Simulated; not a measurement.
# Re4Si4, HSE06: a self-consistent calculation at fixed positions

Program: an electronic-structure code (development build), plane waves with its own PAW datasets. The cell is strained, with displaced atoms. It was generated, and needn't be a real material.

## Input

Lengths are in Å, energies in eV and positions fractional. Keys for the starting density, mixing and convergence are left out.

```yaml
crystal:
  lattice:
    - [4.881752, -0.023493, -0.012028]
    - [-0.023493, 4.658464, 0.075998]
    - [-0.012028, 0.075998, 4.932249]
  atoms:
    - { symbol: Re, position: [0.157936, 0.140869, 0.133605] }
    - { symbol: Re, position: [0.355949, 0.87294, 0.623507] }
    - { symbol: Re, position: [0.627319, 0.379172, 0.852979] }
    - { symbol: Re, position: [0.873022, 0.655613, 0.343757] }
    - { symbol: Si, position: [0.827436, 0.843584, 0.827841] }
    - { symbol: Si, position: [0.64851, 0.189401, 0.341012] }
    - { symbol: Si, position: [0.349778, 0.651523, 0.15978] }
    - { symbol: Si, position: [0.168682, 0.322949, 0.643233] }
kpoints:
  mp_grid: { grid: [2, 2, 2], shift: [0, 0, 0] }
magnetization:
  spin_polarized: false
scf:
  occupations: { method: fermi_dirac }
hamiltonian:
  pseudopotentials: { kind: paw }
  xc: hse06
basis:
  ecutwfc: 420
```

## Result

The hybrid ran on the mesh above. Its free energy and density were then corrected to a 4×4×4 mesh, by adding the change that a PBE run showed between the two meshes.

- Free energy: -46023.6788 eV per cell, -5752.9598 eV per atom (its zero depends on the PAW datasets)
- Valence electrons: 76
- k-points at the start of the run: 8
- Spin: not polarised

Electrons near each atom are the smooth valence density's integral over a sphere (radii in Å: Re 1.40, Si 1.40). The spheres may overlap, only waves up to 11 Å⁻¹ are summed, and the values aren't ionic charges.

| Atom | Electrons |
|---|---|
| Re 1 | 13.88 |
| Re 2 | 13.99 |
| Re 3 | 13.96 |
| Re 4 | 13.89 |
| Si 5 | 3.87 |
| Si 6 | 3.93 |
| Si 7 | 4.00 |
| Si 8 | 4.02 |

Long-wave Fourier components of the smooth valence density, as the integral over the cell of the density times exp(-iG·r), in electrons:

| h k l | d, Å | Re | Im |
|---|---|---|---|
| 0 0 1 | 4.930 | -0.37 | -0.96 |
| 1 0 0 | 4.881 | -1.40 | -2.25 |
| 0 1 0 | 4.657 | 0.30 | 0.55 |
| 1 0 -1 | 3.477 | 0.47 | 16.5 |
| 1 0 1 | 3.461 | -0.78 | -15.5 |
| 0 1 1 | 3.440 | -0.58 | -15.5 |
| 1 -1 0 | 3.386 | 2.41 | -18.1 |
| 1 1 0 | 3.353 | -1.42 | -14.3 |
| 0 1 -1 | 3.333 | -3.16 | -14.3 |
| 1 -1 -1 | 2.826 | 10.5 | 9.85 |
| 1 1 1 | 2.798 | 8.31 | 12.1 |
| 1 -1 1 | 2.757 | 9.58 | -10.1 |
| 1 1 -1 | 2.748 | 5.66 | -12.7 |
| 0 0 2 | 2.465 | -5.50 | -0.78 |

This state isn't known to be the ground state.
